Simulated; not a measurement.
# Bi2Cd2Br, r2SCAN50: a self-consistent calculation at fixed positions

Program: an electronic-structure code (development build), plane waves with its own PAW datasets. The cell is a known structure type with other elements put in, at an estimated volume. It was generated, and needn't be a real material.

## Input

Lengths are in Å, energies in eV and positions fractional. Keys for the starting density, mixing and convergence are left out.

```yaml
crystal:
  lattice:
    - [2.46174, 4.263856, 0.0]
    - [-2.46174, 4.263856, 0.0]
    - [0.0, 0.0, 8.327369]
  atoms:
    - { symbol: Bi, position: [0.3333, 0.3334, 0.2641] }
    - { symbol: Bi, position: [0.6667, 0.6666, 0.7359] }
    - { symbol: Cd, position: [0.3333, 0.3334, 0.6274] }
    - { symbol: Cd, position: [0.6667, 0.6666, 0.3726] }
    - { symbol: Br, position: [0.0, 0.0, 0.0] }
kpoints:
  mp_grid: { grid: [3, 3, 1], shift: [0, 0, 0] }
magnetization:
  spin_polarized: false
scf:
  occupations: { method: fermi_dirac }
hamiltonian:
  pseudopotentials: { kind: paw }
  xc: r2scan50
basis:
  ecutwfc: 500
```

## Result

The hybrid ran on the mesh above. Its free energy and density were then corrected to a 4×4×2 mesh, by adding the change that an r2SCAN run showed between the two meshes.

- Free energy: -44138.1566 eV per cell, -8827.6313 eV per atom (its zero depends on the PAW datasets)
- Valence electrons: 77
- k-points at the start of the run: 4
- Spin: not polarised

Electrons near each atom are the smooth valence density's integral over a sphere (radii in Å: Bi 1.40, Cd 1.40, Br 1.40). The spheres may overlap, only waves up to 11 Å⁻¹ are summed, and the values aren't ionic charges.

| Atom | Electrons |
|---|---|
| Bi 1 | 12.72 |
| Bi 2 | 12.72 |
| Cd 3 | 18.65 |
| Cd 4 | 18.65 |
| Br 5 | 6.02 |

Long-wave Fourier components of the smooth valence density, as its integral over the cell times exp(-iG·r), in electrons:

| h k l | d, Å | Re | Im |
|---|---|---|---|
| 0 0 1 | 8.327 | -22.2 | 0.00 |
| 0 1 0 | 4.264 | -21.9 | 0.00 |
| 1 0 0 | 4.264 | -21.9 | 0.00 |
| 1 1 0 | 4.264 | -21.9 | 0.00 |
| 0 0 2 | 4.164 | -17.1 | 0.00 |
| 0 1 1 | 3.795 | 18.0 | 0.00 |
| 0 1 -1 | 3.795 | 13.4 | 0.00 |
| 1 0 1 | 3.795 | 18.0 | 0.00 |
| 1 0 -1 | 3.795 | 13.4 | 0.00 |
| 1 1 1 | 3.795 | 13.4 | 0.00 |
| 1 1 -1 | 3.795 | 18.0 | 0.00 |
| 0 1 2 | 2.979 | -9.75 | 0.00 |
| 0 1 -2 | 2.979 | 31.6 | 0.00 |
| 1 0 2 | 2.979 | -9.77 | 0.00 |

This state isn't known to be the ground state.
